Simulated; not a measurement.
# DyAs, r2SCAN: a self-consistent calculation at fixed positions

Program: an electronic-structure code (development build), plane waves with its own PAW datasets. The cell is a known structure type with other elements put in, then strained and with its atoms displaced. It was generated, and needn't be a real material.

## Input

Lengths are in Å, energies in eV and positions fractional. Keys for the starting density, mixing and convergence are left out.

```yaml
crystal:
  lattice:
    - [-0.013332, 3.082982, 2.892613]
    - [3.077178, -0.053185, 2.932466]
    - [3.042906, 3.088563, -0.018913]
  atoms:
    - { symbol: Dy, position: [0.039204, 0.008984, 0.952597], spin: 5.0 }
    - { symbol: As, position: [0.490482, 0.527209, 0.421125] }
kpoints:
  mp_grid: { grid: [5, 5, 5], shift: [0.5, 0.0, 0.5] }
magnetization:
  spin_polarized: true
scf:
  occupations: { method: cold, width: 0.0518 }
hamiltonian:
  pseudopotentials: { kind: paw }
  xc: r2scan
basis:
  ecutwfc: 500
```

## Result

- Free energy: -15485.9394 eV per cell, -7742.9697 eV per atom (its zero depends on the PAW datasets)
- Energy extrapolated to zero smearing: -15485.9389 eV per cell
- Valence electrons: 35
- k-points at the start of the run: 63
- Spin: collinear
- Total spin moment of the cell: about 4.9 μB

Electrons near each atom are the smooth valence density's integral over a sphere (radii in Å: Dy 1.40, As 1.40). The spheres may overlap, only waves up to 11 Å⁻¹ are summed, and the values aren't ionic charges. The spin moments are the program's own, from other spheres that don't overlap.

| Atom | Electrons | Spin moment, μB |
|---|---|---|
| Dy 1 | 17.62 | 4.89 |
| As 2 | 14.20 | -0.02 |

Long-wave Fourier components of the smooth valence density, as its integral over the cell times exp(-iG·r), in electrons:

| h k l | d, Å | Re | Im |
|---|---|---|---|
| 0 1 0 | 3.548 | 2.80 | 1.13 |
| 0 0 1 | 3.496 | 3.36 | -1.27 |
| 1 0 0 | 3.485 | 2.22 | -4.04 |
| 1 1 1 | 3.467 | 3.43 | -4.26 |
| 1 0 1 | 3.112 | 21.6 | 6.15 |
| 0 1 1 | 3.066 | 22.1 | 6.32 |
| 1 1 0 | 2.921 | 21.5 | -4.74 |
| 1 -1 0 | 2.201 | 17.0 | -0.02 |
| 1 1 2 | 2.168 | 13.9 | 8.65 |
| 0 1 -1 | 2.151 | 14.7 | -7.93 |
| 1 2 1 | 2.122 | 16.5 | 1.03 |
| 2 1 1 | 2.110 | 15.6 | 0.94 |
| 1 0 -1 | 2.108 | 14.6 | -7.87 |
| 1 -1 1 | 1.882 | 3.00 | -3.51 |

This state isn't known to be the ground state. An open f shell has many self-consistent states, and a run often ends in a higher one.
